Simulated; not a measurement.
# Hg8O8, PBE: a self-consistent calculation at fixed positions

Program: an electronic-structure code (development build), plane waves with its own PAW datasets. The cell is a slab in vacuum. It was generated, and needn't be a real material.

## Input

Lengths are in Å, energies in eV and positions fractional. Keys for the starting density, mixing and convergence are left out.

```yaml
crystal:
  lattice:
    - [6.648032, 0.0, 0.0]
    - [0.086079, -3.428554, 0.0]
    - [0.0, 0.0, 23.44366635]
  atoms:
    - { symbol: Hg, position: [0.105829, 0.281626, 0.31653365] }
    - { symbol: Hg, position: [0.110853, 0.220508, 0.55988492] }
    - { symbol: Hg, position: [0.38327, 0.713318, 0.43711117] }
    - { symbol: Hg, position: [0.399038, 0.801558, 0.68346635] }
    - { symbol: Hg, position: [0.594784, 0.346564, 0.31841824] }
    - { symbol: Hg, position: [0.623995, 0.251599, 0.55270453] }
    - { symbol: Hg, position: [0.911546, 0.700158, 0.4372088] }
    - { symbol: Hg, position: [0.891638, 0.818338, 0.67508972] }
    - { symbol: O, position: [0.374129, 0.566092, 0.32745858] }
    - { symbol: O, position: [0.382789, 0.628568, 0.54942745] }
    - { symbol: O, position: [0.117491, 0.099088, 0.4338686] }
    - { symbol: O, position: [0.179323, 0.051119, 0.66996651] }
    - { symbol: O, position: [0.817475, 0.947608, 0.32037187] }
    - { symbol: O, position: [0.904032, 0.94774, 0.55768475] }
    - { symbol: O, position: [0.650292, 0.424882, 0.43815061] }
    - { symbol: O, position: [0.675516, 0.360268, 0.6730572] }
kpoints:
  mp_grid: { grid: [3, 5, 1], shift: [0.5, 0.0, 0.0] }
magnetization:
  spin_polarized: false
scf:
  occupations: { method: fermi_dirac }
hamiltonian:
  pseudopotentials: { kind: paw }
  xc: pbe
basis:
  ecutwfc: 420
efield:
  axis: 3
  dipole_correction: true
```

## Result

- Free energy: -115024.1379 eV per cell, -7189.0086 eV per atom (its zero depends on the PAW datasets)
- Energy extrapolated to zero smearing: -115024.1315 eV per cell
- Valence electrons: 208
- k-points at the start of the run: 8
- Spin: not polarised

Electrons near each atom are the smooth valence density's integral over a sphere (radii in Å: Hg 1.40, O 0.95). The spheres may overlap, only waves up to 11 Å⁻¹ are summed, and the values aren't ionic charges.

| Atom | Electrons |
|---|---|
| Hg 1 | 18.51 |
| Hg 2 | 19.25 |
| Hg 3 | 18.63 |
| Hg 4 | 19.13 |
| Hg 5 | 19.59 |
| Hg 6 | 18.62 |
| Hg 7 | 18.84 |
| Hg 8 | 18.58 |
| O 9 | 5.97 |
| O 10 | 5.52 |
| O 11 | 5.60 |
| O 12 | 5.85 |
| O 13 | 5.54 |
| O 14 | 5.89 |
| O 15 | 5.63 |
| O 16 | 5.49 |

Long-wave Fourier components of the smooth valence density, as its integral over the cell times exp(-iG·r), in electrons:

| h k l | d, Å | Re | Im |
|---|---|---|---|
| 0 0 1 | 23.444 | -140 | -2.77 |
| 0 0 2 | 11.722 | 10.5 | 2.13 |
| 0 0 3 | 7.815 | 51.7 | 0.09 |
| 1 0 0 | 6.646 | 1.20 | -0.42 |
| 1 0 1 | 6.394 | -3.44 | 1.44 |
| 1 0 -1 | 6.394 | -1.92 | -0.95 |
| 0 0 4 | 5.861 | -11.8 | -0.12 |
| 1 0 2 | 5.781 | 6.40 | -2.90 |
| 1 0 -2 | 5.781 | 2.23 | 2.64 |
| 1 0 3 | 5.063 | -4.68 | 2.79 |
| 1 0 -3 | 5.063 | 1.02 | -2.15 |
| 0 0 5 | 4.689 | -42.8 | -1.05 |
| 1 0 4 | 4.396 | -2.28 | 1.50 |
| 1 0 -4 | 4.396 | -5.82 | -1.32 |

This state isn't known to be the ground state.
